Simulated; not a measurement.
# Fe4Bi8, PBEsol: a self-consistent calculation at fixed positions

Program: an electronic-structure code (development build), plane waves with its own PAW datasets. The cell is a crystal's, with a point defect. It was generated, and needn't be a real material.

## Input

Lengths are in Å, energies in eV and positions fractional. Keys for the starting density, mixing and convergence are left out.

```yaml
crystal:
  lattice:
    - [6.109503, 0.0009, -0.001963]
    - [-6.7e-05, 6.844889, 3.35411]
    - [-0.002153, -0.000171, 6.70857]
  atoms:
    - { symbol: Fe, position: [0.980363, 0.012296, 0.974669] }
    - { symbol: Fe, position: [0.960044, 0.02649, 0.486482] }
    - { symbol: Bi, position: [0.489157, 0.500354, 0.998882] }
    - { symbol: Fe, position: [0.552448, 0.500534, 0.439621] }
    - { symbol: Fe, position: [0.155858, 0.331265, 0.389064] }
    - { symbol: Bi, position: [0.181047, 0.389143, 0.805514] }
    - { symbol: Bi, position: [0.810742, 0.649522, 0.179209] }
    - { symbol: Bi, position: [0.830421, 0.636802, 0.721862] }
    - { symbol: Bi, position: [0.316938, 0.869284, 0.314554] }
    - { symbol: Bi, position: [0.289128, 0.865311, 0.821938] }
    - { symbol: Bi, position: [0.713481, 0.104569, 0.237124] }
    - { symbol: Bi, position: [0.699361, 0.123609, 0.683217] }
kpoints:
  mp_grid: { grid: [3, 3, 3], shift: [0.0, 0.5, 0.0] }
magnetization:
  spin_polarized: false
scf:
  occupations: { method: methfessel_paxton, width: 0.02 }
  lower_state_search: "off"
hamiltonian:
  pseudopotentials: { kind: paw }
  xc: pbesol
basis:
  ecutwfc: 420
```

## Result

- Free energy: -115718.6348 eV per cell, -9643.2196 eV per atom (its zero depends on the PAW datasets)
- Energy extrapolated to zero smearing: -115718.6347 eV per cell
- Valence electrons: 184
- k-points at the start of the run: 14
- Spin: not polarised

Electrons near each atom are the smooth valence density's integral over a sphere (radii in Å: Fe 1.40, Bi 1.40). The spheres may overlap, only waves up to 11 Å⁻¹ are summed, and the values aren't ionic charges.

| Atom | Electrons |
|---|---|
| Fe 1 | 15.75 |
| Fe 2 | 16.33 |
| Bi 3 | 13.20 |
| Fe 4 | 15.72 |
| Fe 5 | 15.17 |
| Bi 6 | 13.00 |
| Bi 7 | 13.11 |
| Bi 8 | 13.03 |
| Bi 9 | 12.81 |
| Bi 10 | 12.95 |
| Bi 11 | 13.23 |
| Bi 12 | 13.07 |

Long-wave Fourier components of the smooth valence density, as the integral over the cell of the density times exp(-iG·r), in electrons:

| h k l | d, Å | Re | Im |
|---|---|---|---|
| 0 1 0 | 6.845 | 5.36 | -2.39 |
| 1 0 0 | 6.109 | 11.6 | 9.00 |
| 0 0 1 | 6.024 | -8.58 | -2.17 |
| 0 1 1 | 6.024 | -1.40 | 12.9 |
| 1 1 0 | 4.559 | 26.2 | -2.64 |
| 1 -1 0 | 4.557 | 30.1 | 11.2 |
| 1 0 -1 | 4.291 | -4.96 | -10.2 |
| 1 -1 -1 | 4.290 | -1.03 | -2.04 |
| 1 1 1 | 4.289 | -4.55 | -0.69 |
| 1 0 1 | 4.288 | 4.55 | 4.96 |
| 0 1 -1 | 3.773 | 2.31 | 12.3 |
| 0 2 1 | 3.773 | 1.52 | -0.79 |
| 0 2 0 | 3.422 | 36.9 | -4.09 |
| 0 1 2 | 3.354 | 6.90 | -13.9 |

This state isn't known to be the ground state. Spin polarisation was switched off, and a magnetic state may lie much lower.
